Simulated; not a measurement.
# V2Cl4, PBE +U: a self-consistent calculation at fixed positions

Program: an electronic-structure code (development build), plane waves with its own PAW datasets. The cell is a known structure type with other elements put in, at an estimated volume. It was generated, and needn't be a real material.

## Input

Lengths are in Å, energies in eV and positions fractional. Keys for the starting density, mixing and convergence are left out.

```yaml
crystal:
  lattice:
    - [5.94908541, 0.0, 0.0]
    - [0.0, 5.94908541, 0.0]
    - [0.0, 0.0, 3.91064127]
  atoms:
    - { symbol: V, position: [0.0, 0.0, 0.0], spin: 3.0 }
    - { symbol: V, position: [0.5, 0.5, 0.5], spin: 3.0 }
    - { symbol: Cl, position: [0.304, 0.304, 0.0] }
    - { symbol: Cl, position: [0.696, 0.696, 0.0] }
    - { symbol: Cl, position: [0.804, 0.196, 0.5] }
    - { symbol: Cl, position: [0.196, 0.804, 0.5] }
kpoints:
  mp_grid: { grid: [3, 3, 5], shift: [0.5, 0.5, 0.0] }
magnetization:
  spin_polarized: true
scf:
  occupations: { method: fermi_dirac }
hamiltonian:
  pseudopotentials: { kind: paw }
  xc: pbe
  hubbard:
    projectors: all-electron-ortho-atomic
    sites: [{ species: V, l: d, u_eff: 3.5 }]
basis:
  ecutwfc: 420
```

## Result

- Free energy: -10147.2445 eV per cell, -1691.2074 eV per atom (its zero depends on the PAW datasets)
- Energy extrapolated to zero smearing: -10147.2445 eV per cell
- Valence electrons: 54
- k-points at the start of the run: 9
- Spin: collinear
- Total spin moment of the cell: about 6.0 μB

Electrons near each atom are the smooth valence density's integral over a sphere (radii in Å: V 1.40, Cl 1.28). The spheres may overlap, only waves up to 11 Å⁻¹ are summed, and the values aren't ionic charges. The spin moments are the program's own, from other spheres that don't overlap.

| Atom | Electrons | Spin moment, μB |
|---|---|---|
| V 1 | 11.74 | 2.56 |
| V 2 | 11.74 | 2.56 |
| Cl 3 | 6.28 | -0.01 |
| Cl 4 | 6.28 | -0.01 |
| Cl 5 | 6.28 | -0.01 |
| Cl 6 | 6.28 | -0.01 |

Long-wave Fourier components of the smooth valence density, as the integral over the cell of the density times exp(-iG·r), in electrons:

| h k l | d, Å | Re | Im |
|---|---|---|---|
| 1 1 0 | 4.207 | 22.0 | 0.00 |
| 1 -1 0 | 4.207 | 22.0 | 0.00 |
| 0 1 1 | 3.268 | 12.3 | 0.00 |
| 0 1 -1 | 3.268 | 12.3 | 0.00 |
| 1 0 1 | 3.268 | 12.3 | 0.00 |
| 1 0 -1 | 3.268 | 12.3 | 0.00 |
| 0 2 0 | 2.974 | 5.83 | 0.00 |
| 2 0 0 | 2.974 | 5.83 | 0.00 |
| 1 1 1 | 2.864 | -11.7 | 0.00 |
| 1 1 -1 | 2.864 | -11.7 | 0.00 |
| 1 -1 1 | 2.864 | 11.7 | 0.00 |
| 1 -1 -1 | 2.864 | 11.7 | 0.00 |
| 1 2 0 | 2.660 | 6.89 | 0.00 |
| 1 -2 0 | 2.660 | -6.89 | 0.00 |

This state isn't known to be the ground state.
